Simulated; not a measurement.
# Br6Ir2, PBE: a self-consistent calculation at fixed positions

Program: an electronic-structure code (development build), plane waves with its own PAW datasets. The cell is strained, with displaced atoms. It was generated, and needn't be a real material.

## Input

Lengths are in Å, energies in eV and positions fractional. Keys for the starting density, mixing and convergence are left out.

```yaml
crystal:
  lattice:
    - [6.475558, -0.007368, 0.007257]
    - [3.2442, -5.655739, -0.016314]
    - [2.082416, -0.024192, -6.166622]
  atoms:
    - { symbol: Br, position: [0.419449, 0.649432, 0.22473] }
    - { symbol: Br, position: [0.935025, 0.647357, 0.771166] }
    - { symbol: Br, position: [0.582214, 0.341232, 0.765421] }
    - { symbol: Br, position: [0.077508, 0.339539, 0.220454] }
    - { symbol: Ir, position: [0.16666, 0.671156, 0.997744] }
    - { symbol: Ir, position: [0.839773, 0.332653, 0.002483] }
    - { symbol: Br, position: [0.228252, 0.002308, 0.774007] }
    - { symbol: Br, position: [0.771133, 0.004447, 0.223661] }
kpoints:
  mp_grid: { grid: [4, 3, 3], shift: [0.0, 0.5, 0.0] }
magnetization:
  spin_polarized: false
scf:
  occupations: { method: fermi_dirac }
  lower_state_search: "off"
hamiltonian:
  pseudopotentials: { kind: paw }
  xc: pbe
basis:
  ecutwfc: 420
```

## Result

- Free energy: -40571.8278 eV per cell, -5071.4785 eV per atom (its zero depends on the PAW datasets)
- Energy extrapolated to zero smearing: -40571.8269 eV per cell
- Valence electrons: 76
- k-points at the start of the run: 19
- Spin: not polarised

Electrons near each atom are the smooth valence density's integral over a sphere (radii in Å: Br 1.40, Ir 1.40). The spheres may overlap, only waves up to 11 Å⁻¹ are summed, and the values aren't ionic charges.

| Atom | Electrons |
|---|---|
| Br 1 | 6.11 |
| Br 2 | 6.12 |
| Br 3 | 6.05 |
| Br 4 | 6.13 |
| Ir 5 | 15.87 |
| Ir 6 | 15.91 |
| Br 7 | 6.09 |
| Br 8 | 6.09 |

Long-wave Fourier components of the smooth valence density, as the integral over the cell of the density times exp(-iG·r), in electrons:

| h k l | d, Å | Re | Im |
|---|---|---|---|
| 0 0 1 | 6.169 | 34.5 | 0.10 |
| 0 1 0 | 5.652 | -15.4 | -0.49 |
| 1 0 0 | 5.394 | 16.3 | -0.60 |
| 1 1 0 | 5.394 | 15.8 | -0.27 |
| 1 1 1 | 4.789 | 13.4 | -0.89 |
| 1 0 1 | 4.767 | 15.3 | -0.34 |
| 0 1 1 | 4.182 | -12.5 | 0.00 |
| 0 1 -1 | 4.153 | -11.8 | 0.20 |
| 1 0 -1 | 3.597 | 11.4 | -0.56 |
| 1 1 -1 | 3.587 | 11.2 | -0.26 |
| 1 -1 0 | 3.211 | -20.7 | 0.26 |
| 1 2 0 | 3.211 | -20.5 | 0.86 |
| 2 1 1 | 3.182 | 19.1 | -1.16 |
| 0 0 2 | 3.084 | 3.51 | -0.76 |

This state isn't known to be the ground state.
